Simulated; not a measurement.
# YAg4Ge8, LDA: a self-consistent calculation at fixed positions

Program: an electronic-structure code (development build), plane waves with its own PAW datasets. The cell is a known structure type with other elements put in, then strained and with its atoms displaced. It was generated, and needn't be a real material.

## Input

Lengths are in Å, energies in eV and positions fractional. Keys for the starting density, mixing and convergence are left out.

```yaml
crystal:
  lattice:
    - [0.004706, -0.012766, 5.144673]
    - [4.382836, -4.397783, 2.587218]
    - [4.417124, 4.436778, -2.579201]
  atoms:
    - { symbol: "Y", position: [0.974004, 0.017455, 0.979035] }
    - { symbol: Ag, position: [0.468956, 0.983251, 0.493725] }
    - { symbol: Ag, position: [0.546479, 0.474577, 0.041546] }
    - { symbol: Ag, position: [0.011592, 0.974911, 0.484537] }
    - { symbol: Ag, position: [0.920451, 0.537289, 0.997251] }
    - { symbol: Ge, position: [0.034312, 0.318964, 0.357848] }
    - { symbol: Ge, position: [0.383623, 0.653784, 0.341383] }
    - { symbol: Ge, position: [0.005244, 0.654025, 0.645556] }
    - { symbol: Ge, position: [0.635247, 0.360965, 0.661841] }
    - { symbol: Ge, position: [0.486787, 0.780358, 0.764786] }
    - { symbol: Ge, position: [0.346709, 0.158688, 0.81404] }
    - { symbol: Ge, position: [0.519456, 0.191615, 0.206756] }
    - { symbol: Ge, position: [0.772055, 0.758396, 0.235783] }
kpoints:
  mp_grid: { grid: [4, 3, 3], shift: [0.5, 0.0, 0.5] }
magnetization:
  spin_polarized: false
scf:
  occupations: { method: fermi_dirac }
  lower_state_search: "off"
hamiltonian:
  pseudopotentials: { kind: paw }
  xc: lda
basis:
  ecutwfc: 420
```

## Result

- Free energy: -67296.6978 eV per cell, -5176.6691 eV per atom (its zero depends on the PAW datasets)
- Energy extrapolated to zero smearing: -67296.6103 eV per cell
- Valence electrons: 199
- k-points at the start of the run: 18
- Spin: not polarised

Electrons near each atom are the smooth valence density's integral over a sphere (radii in Å: Y 1.40, Ag 1.40, Ge 1.40). The spheres may overlap, only waves up to 11 Å⁻¹ are summed, and the values aren't ionic charges.

| Atom | Electrons |
|---|---|
| Y 1 | 9.06 |
| Ag 2 | 18.81 |
| Ag 3 | 18.79 |
| Ag 4 | 18.81 |
| Ag 5 | 18.84 |
| Ge 6 | 13.11 |
| Ge 7 | 13.25 |
| Ge 8 | 13.07 |
| Ge 9 | 13.02 |
| Ge 10 | 13.57 |
| Ge 11 | 13.35 |
| Ge 12 | 13.27 |
| Ge 13 | 13.64 |

Long-wave Fourier components of the smooth valence density, as its integral over the cell times exp(-iG·r), in electrons:

| h k l | d, Å | Re | Im |
|---|---|---|---|
| 0 0 1 | 6.258 | -10.0 | -5.48 |
| 0 1 0 | 6.203 | -4.02 | 6.96 |
| 1 1 -1 | 4.454 | -9.82 | 2.23 |
| 1 1 0 | 4.445 | -8.84 | -8.57 |
| 1 0 -1 | 4.438 | -13.3 | 19.0 |
| 1 0 0 | 4.434 | -15.0 | 9.52 |
| 0 1 -1 | 4.411 | -33.0 | -11.8 |
| 0 1 1 | 4.400 | -36.4 | -4.26 |
| 1 1 -2 | 3.142 | -6.15 | 1.38 |
| 1 0 -2 | 3.135 | 3.23 | -4.84 |
| 1 1 1 | 3.133 | 1.20 | -0.09 |
| 1 0 1 | 3.131 | 0.77 | 10.8 |
| 1 2 -1 | 3.131 | -2.90 | 3.47 |
| 0 0 2 | 3.129 | 7.13 | 1.35 |

This state isn't known to be the ground state.
